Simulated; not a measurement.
# YSn3, r2SCAN with spin-orbit coupling: a self-consistent calculation at fixed positions

Program: an electronic-structure code (development build), plane waves with its own PAW datasets. The cell is a known structure type with other elements put in, at an estimated volume. It was generated, and needn't be a real material.

## Input

Lengths are in Å, energies in eV and positions fractional. Keys for the starting density, mixing and convergence are left out.

```yaml
crystal:
  lattice:
    - [4.614493, 0.0, 0.0]
    - [0.0, 4.614493, 0.0]
    - [0.0, 0.0, 4.614493]
  atoms:
    - { symbol: "Y", position: [0.0, 0.0, 0.0] }
    - { symbol: Sn, position: [0.0, 0.5, 0.5] }
    - { symbol: Sn, position: [0.5, 0.0, 0.5] }
    - { symbol: Sn, position: [0.5, 0.5, 0.0] }
kpoints:
  mp_grid: { grid: [4, 4, 4], shift: [0.0, 0.0, 0.0] }
magnetization:
  noncollinear: true
  spin_orbit: true
scf:
  occupations: { method: gaussian, width: 0.0539 }
hamiltonian:
  pseudopotentials: { kind: paw_fr }
  xc: r2scan
basis:
  ecutwfc: 500
```

## Result

- Free energy: -21941.8765 eV per cell, -5485.4691 eV per atom (its zero depends on the PAW datasets)
- Energy extrapolated to zero smearing: -21941.8741 eV per cell
- Valence electrons: 53
- k-points at the start of the run: 10
- Spin: spinor wavefunctions, with every site's spin moment under 0.01 μB

Electrons near each atom are the smooth valence density's integral over a sphere (radii in Å: Y 1.40, Sn 1.40). The spheres may overlap, only waves up to 11 Å⁻¹ are summed, and the values aren't ionic charges.

| Atom | Electrons |
|---|---|
| Y 1 | 8.87 |
| Sn 2 | 12.28 |
| Sn 3 | 12.28 |
| Sn 4 | 12.28 |

Long-wave Fourier components of the smooth valence density, as its integral over the cell times exp(-iG·r), in electrons:

| h k l | d, Å | Re | Im |
|---|---|---|---|
| 0 0 1 | 4.614 | -3.17 | 0.00 |
| 0 1 0 | 4.614 | -3.17 | 0.00 |
| 1 0 0 | 4.614 | -3.17 | 0.00 |
| 0 1 1 | 3.263 | -3.11 | 0.00 |
| 0 1 -1 | 3.263 | -3.11 | 0.00 |
| 1 0 1 | 3.263 | -3.11 | 0.00 |
| 1 0 -1 | 3.263 | -3.11 | 0.00 |
| 1 1 0 | 3.263 | -3.11 | 0.00 |
| 1 -1 0 | 3.263 | -3.11 | 0.00 |
| 1 1 1 | 2.664 | 26.3 | 0.00 |
| 1 1 -1 | 2.664 | 26.3 | 0.00 |
| 1 -1 1 | 2.664 | 26.3 | 0.00 |
| 1 -1 -1 | 2.664 | 26.3 | 0.00 |
| 0 0 2 | 2.307 | 22.3 | 0.00 |

This state isn't known to be the ground state.
